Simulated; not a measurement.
# Ni6MnO8, PBEsol: a self-consistent calculation at fixed positions

Program: an electronic-structure code (development build), plane waves with its own PAW datasets. The cell is disordered. It was generated, and needn't be a real material.

## Input

Lengths are in Å, energies in eV and positions fractional. Keys for the starting density, mixing and convergence are left out.

```yaml
crystal:
  lattice:
    - [4.999469, -1.030327, -0.129495]
    - [0.460956, 4.997281, -0.957944]
    - [0.56594, 0.184639, 5.981829]
  atoms:
    - { symbol: Ni, position: [0.963546, 0.945854, 0.227814], spin: 2.0 }
    - { symbol: Ni, position: [0.497535, 0.792602, 0.523209], spin: 2.0 }
    - { symbol: Ni, position: [0.925334, 0.218378, 0.929135], spin: 2.0 }
    - { symbol: Ni, position: [0.839787, 0.734607, 0.787318], spin: 2.0 }
    - { symbol: Ni, position: [0.189768, 0.144279, 0.574133], spin: 2.0 }
    - { symbol: Ni, position: [0.276819, 0.571831, 0.839313], spin: 2.0 }
    - { symbol: Mn, position: [0.62017, 0.535973, 0.13483], spin: 4.5 }
    - { symbol: O, position: [0.912624, 0.41447, 0.528149] }
    - { symbol: O, position: [0.359084, 0.181299, 0.215784] }
    - { symbol: O, position: [0.004412, 0.456633, 0.251412] }
    - { symbol: O, position: [0.066958, 0.723807, 0.479827] }
    - { symbol: O, position: [0.260549, 0.704517, 0.235118] }
    - { symbol: O, position: [0.439435, 0.102845, 0.83792] }
    - { symbol: O, position: [0.700792, 0.169831, 0.63572] }
    - { symbol: O, position: [0.595309, 0.973554, 0.096042] }
kpoints:
  mp_grid: { grid: [4, 4, 3], shift: [0.5, 0.0, 0.5] }
magnetization:
  spin_polarized: true
scf:
  occupations: { method: fermi_dirac }
hamiltonian:
  pseudopotentials: { kind: paw }
  xc: pbesol
total_charge: 1
basis:
  ecutwfc: 420
```

## Result

- Free energy: -43164.9753 eV per cell, -2877.6650 eV per atom (its zero depends on the PAW datasets)
- Energy extrapolated to zero smearing: -43164.7040 eV per cell
- Valence electrons: 170
- k-points at the start of the run: 24
- Spin: collinear
- Total spin moment of the cell: about 9.7 μB

Electrons near each atom are the smooth valence density's integral over a sphere (radii in Å: Ni 1.38, Mn 1.40, O 0.95). The spheres may overlap, only waves up to 11 Å⁻¹ are summed, and the values aren't ionic charges. The spin moments are the program's own, from other spheres that don't overlap.

| Atom | Electrons | Spin moment, μB |
|---|---|---|
| Ni 1 | 17.50 | 0.81 |
| Ni 2 | 17.41 | 1.01 |
| Ni 3 | 17.51 | 0.82 |
| Ni 4 | 17.43 | 0.74 |
| Ni 5 | 17.46 | 0.98 |
| Ni 6 | 17.22 | 0.96 |
| Mn 7 | 14.21 | 3.33 |
| O 8 | 5.43 | 0.06 |
| O 9 | 5.35 | 0.06 |
| O 10 | 5.42 | -0.07 |
| O 11 | 5.52 | 0.12 |
| O 12 | 5.49 | -0.02 |
| O 13 | 5.33 | 0.24 |
| O 14 | 5.40 | 0.19 |
| O 15 | 5.38 | 0.14 |

Long-wave Fourier components of the smooth valence density, as its integral over the cell times exp(-iG·r), in electrons:

| h k l | d, Å | Re | Im |
|---|---|---|---|
| 0 0 1 | 5.939 | 2.26 | 10.3 |
| 1 0 0 | 5.073 | 16.3 | -0.61 |
| 0 1 0 | 5.029 | 6.21 | 12.6 |
| 0 1 -1 | 4.141 | -15.8 | -2.11 |
| 1 0 1 | 3.948 | 8.10 | 15.8 |
| 1 0 -1 | 3.772 | 1.77 | 16.2 |
| 1 -1 0 | 3.757 | 13.4 | 16.7 |
| 0 1 1 | 3.593 | -10.1 | -14.7 |
| 1 1 0 | 3.411 | 0.83 | -12.9 |
| 1 -1 1 | 3.399 | -8.88 | -0.17 |
| 1 1 -1 | 3.046 | 19.7 | 32.6 |
| 1 -1 -1 | 2.991 | 14.1 | 13.1 |
| 0 0 2 | 2.969 | -7.84 | -7.13 |
| 1 1 1 | 2.877 | 13.7 | 0.24 |

This state isn't known to be the ground state.
